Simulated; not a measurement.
# O6V4, B3LYP: a self-consistent calculation at fixed positions

Program: an electronic-structure code (development build), plane waves with its own PAW datasets. The cell is strained, with displaced atoms. It was generated, and needn't be a real material.

## Input

Lengths are in Å, energies in eV and positions fractional. Keys for the starting density, mixing and convergence are left out.

```yaml
crystal:
  lattice:
    - [4.39492232, 2.54211992, -0.00242947]
    - [4.395348, -2.54285178, 0.00095645]
    - [5.69552145, 0.00267142, -4.74070682]
  atoms:
    - { symbol: O, position: [0.16609692, 0.4999527, 0.25928521] }
    - { symbol: O, position: [0.48108933, 0.80739891, 0.26815404] }
    - { symbol: O, position: [0.7983645, 0.48979087, 0.76239036] }
    - { symbol: O, position: [0.49536381, 0.19959357, 0.73916727] }
    - { symbol: O, position: [0.20209245, 0.79409814, 0.75146018] }
    - { symbol: O, position: [0.82371593, 0.17371102, 0.2483741] }
    - { symbol: V, position: [0.77515235, 0.76267637, 0.95656859] }
    - { symbol: V, position: [0.23444993, 0.23772908, 0.54378962] }
    - { symbol: V, position: [0.2337145, 0.22055868, 0.04722268] }
    - { symbol: V, position: [0.75487674, 0.76316889, 0.45656012] }
kpoints:
  mp_grid: { grid: [3, 3, 2], shift: [0, 0, 0] }
magnetization:
  spin_polarized: false
scf:
  occupations: { method: fermi_dirac, width: 0.0215 }
hamiltonian:
  pseudopotentials: { kind: paw }
  xc: b3lyp
basis:
  ecutwfc: 420
```

## Result

The hybrid ran on the mesh above. Its free energy and density were then corrected to a 5×5×4 mesh, by adding the change that a BLYP run showed between the two meshes.

- Free energy: -15086.0429 eV per cell, -1508.6043 eV per atom (its zero depends on the PAW datasets)
- Valence electrons: 88
- k-points at the start of the run: 10
- Spin: not polarised

Electrons near each atom are the smooth valence density's integral over a sphere (radii in Å: O 0.95, V 1.40). The spheres may overlap, only waves up to 11 Å⁻¹ are summed, and the values aren't ionic charges.

| Atom | Electrons |
|---|---|
| O 1 | 5.75 |
| O 2 | 5.72 |
| O 3 | 5.71 |
| O 4 | 5.73 |
| O 5 | 6.07 |
| O 6 | 6.20 |
| V 7 | 13.51 |
| V 8 | 13.50 |
| V 9 | 14.01 |
| V 10 | 13.88 |

Long-wave Fourier components of the smooth valence density, as its integral over the cell times exp(-iG·r), in electrons:

| h k l | d, Å | Re | Im |
|---|---|---|---|
| 0 0 1 | 4.740 | -0.85 | -0.15 |
| 1 1 1 | 4.238 | -0.17 | 0.82 |
| 1 0 1 | 4.185 | 1.49 | -0.86 |
| 0 1 1 | 4.183 | 1.18 | -1.53 |
| 0 1 0 | 3.773 | 1.04 | 0.15 |
| 1 0 0 | 3.769 | 1.46 | -0.59 |
| 1 1 2 | 3.680 | -36.4 | -0.63 |
| 1 1 0 | 2.811 | -28.0 | -1.27 |
| 1 0 2 | 2.744 | -12.0 | 0.63 |
| 0 1 2 | 2.741 | -12.6 | -1.10 |
| 1 -1 0 | 2.542 | 16.8 | -0.13 |
| 1 2 2 | 2.538 | -4.44 | -0.19 |
| 2 1 2 | 2.538 | -4.39 | -0.55 |
| 0 1 -1 | 2.409 | 0.21 | 0.99 |

This state isn't known to be the ground state.
